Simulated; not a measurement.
# LaSi3Ir, RPBE: a self-consistent calculation at fixed positions

Program: an electronic-structure code (development build), plane waves with its own PAW datasets. The cell matches entry 1534501 of the Crystallography Open Database, at 0.972 times its volume per atom.

## Input

Lengths are in Å, energies in eV and positions fractional. Keys for the starting density, mixing and convergence are left out.

```yaml
crystal:
  lattice:
    - [-2.11903809, 2.11903809, 4.86913147]
    - [2.11903809, -2.11903809, 4.86913147]
    - [2.11903809, 2.11903809, -4.86913147]
  atoms:
    - { symbol: La, position: [0.0, 0.0, 0.0] }
    - { symbol: Si, position: [0.7615, 0.2615, 0.5] }
    - { symbol: Si, position: [0.2615, 0.7615, 0.5] }
    - { symbol: Ir, position: [0.6553, 0.6553, 0.0] }
    - { symbol: Si, position: [0.4112, 0.4112, 0.0] }
kpoints:
  mp_grid: { grid: [5, 5, 6], shift: [0.5, 0.5, 0.5] }
magnetization:
  spin_polarized: false
scf:
  occupations: { method: gaussian, width: 0.2524 }
  lower_state_search: "off"
hamiltonian:
  pseudopotentials: { kind: paw }
  xc: rpbe
basis:
  ecutwfc: 420
```

## Result

- Free energy: -20129.2440 eV per cell, -4025.8488 eV per atom (its zero depends on the PAW datasets)
- Energy extrapolated to zero smearing: -20129.2183 eV per cell
- Valence electrons: 40
- k-points at the start of the run: 45
- Spin: not polarised

Electrons near each atom are the smooth valence density's integral over a sphere (radii in Å: La 1.40, Si 1.40, Ir 1.40). The spheres may overlap, only waves up to 11 Å⁻¹ are summed, and the values aren't ionic charges.

| Atom | Electrons |
|---|---|
| La 1 | 8.30 |
| Si 2 | 3.73 |
| Si 3 | 3.73 |
| Ir 4 | 16.46 |
| Si 5 | 3.66 |

Long-wave Fourier components of the smooth valence density, as its integral over the cell times exp(-iG·r), in electrons:

| h k l | d, Å | Re | Im |
|---|---|---|---|
| 1 1 -1 | 4.869 | -1.67 | -9.80 |
| 0 1 0 | 3.886 | -2.70 | 9.20 |
| 0 1 -1 | 3.886 | -2.70 | 9.20 |
| 1 0 0 | 3.886 | -2.70 | 9.20 |
| 1 0 -1 | 3.886 | -2.70 | 9.20 |
| 0 0 1 | 2.997 | 12.8 | 0.00 |
| 1 -1 0 | 2.997 | 12.8 | 0.00 |
| 1 2 -2 | 2.577 | 11.2 | 1.12 |
| 1 2 -1 | 2.577 | 11.2 | 1.12 |
| 2 1 -2 | 2.577 | 11.2 | 1.12 |
| 2 1 -1 | 2.577 | 11.2 | 1.12 |
| 0 2 -1 | 2.552 | 1.18 | -7.30 |
| 1 1 0 | 2.552 | 1.18 | -7.30 |
| 1 1 -2 | 2.552 | 1.18 | -7.30 |

This state isn't known to be the ground state.
